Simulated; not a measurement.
# PrO2Br2, PBE with spin-orbit coupling: a self-consistent calculation at fixed positions

Program: an electronic-structure code (development build), plane waves with its own PAW datasets. The cell is a crystal's, with a point defect. It was generated, and needn't be a real material.

## Input

Lengths are in Å, energies in eV and positions fractional. Keys for the starting density, mixing and convergence are left out.

```yaml
crystal:
  lattice:
    - [4.108343, 0.085137, -0.012846]
    - [0.085137, 4.017123, 0.016022]
    - [-0.021595, 0.026935, 7.001689]
  atoms:
    - { symbol: Pr, position: [0.551163, 0.017252, 0.838708], spin: 2, spin_axis: [-0.00308, 0.00385, 0.99999] }
    - { symbol: O, position: [0.020377, 0.0325, 0.96592] }
    - { symbol: O, position: [0.493706, 0.509207, 0.958733] }
    - { symbol: Br, position: [0.022165, 0.447573, 0.620782] }
    - { symbol: Br, position: [0.46151, 0.967583, 0.394857] }
kpoints:
  mp_grid: { grid: [5, 5, 3], shift: [0.0, 0.0, 0.0] }
magnetization:
  noncollinear: true
  spin_orbit: true
scf:
  occupations: { method: fermi_dirac }
hamiltonian:
  pseudopotentials: { kind: paw_fr }
  xc: pbe
basis:
  ecutwfc: 420
```

## Result

- Free energy: -13644.9420 eV per cell, -2728.9884 eV per atom (its zero depends on the PAW datasets)
- Energy extrapolated to zero smearing: -13644.8482 eV per cell
- Valence electrons: 39
- k-points at the start of the run: 75
- Spin: spinor wavefunctions
- Total spin moment of the cell: about (-0.5, -0.5, 0.0) μB

Electrons near each atom are the smooth valence density's integral over a sphere (radii in Å: Pr 1.40, O 0.95, Br 1.40). The spheres may overlap, only waves up to 11 Å⁻¹ are summed, and the values aren't ionic charges. The spin moments are the program's own, under a smooth weight round each atom that overlaps its neighbours', so an atom can show some of a neighbour's spin and they needn't add up to the total.

| Atom | Electrons | Spin moment (x, y, z), μB |
|---|---|---|
| Pr 1 | 10.58 | 0.48, 0.49, 0.05 |
| O 2 | 5.49 | -0.25, -0.25, -0.02 |
| O 3 | 5.52 | -0.21, -0.21, -0.02 |
| Br 4 | 5.96 | -0.15, -0.15, -0.01 |
| Br 5 | 5.87 | -0.20, -0.19, -0.01 |

Long-wave Fourier components of the smooth valence density, as its integral over the cell times exp(-iG·r), in electrons:

| h k l | d, Å | Re | Im |
|---|---|---|---|
| 0 0 1 | 7.001 | 7.88 | 12.1 |
| 1 0 0 | 4.106 | -7.33 | 0.01 |
| 0 1 0 | 4.014 | 7.61 | -2.12 |
| 1 0 -1 | 3.552 | -1.30 | 2.47 |
| 1 0 1 | 3.532 | -4.96 | 0.31 |
| 0 0 2 | 3.501 | 6.71 | 10.4 |
| 0 1 1 | 3.495 | 5.09 | 0.16 |
| 0 1 -1 | 3.471 | 1.06 | -1.77 |
| 1 1 0 | 2.932 | -1.37 | -0.91 |
| 1 -1 0 | 2.812 | -1.16 | 2.83 |
| 1 1 1 | 2.706 | 7.09 | -1.31 |
| 1 1 -1 | 2.704 | 10.4 | 2.80 |
| 1 0 -2 | 2.672 | 2.45 | 7.17 |
| 1 0 2 | 2.655 | 0.77 | -9.78 |

This state isn't known to be the ground state. An open f shell has many self-consistent states, and a run often ends in a higher one.
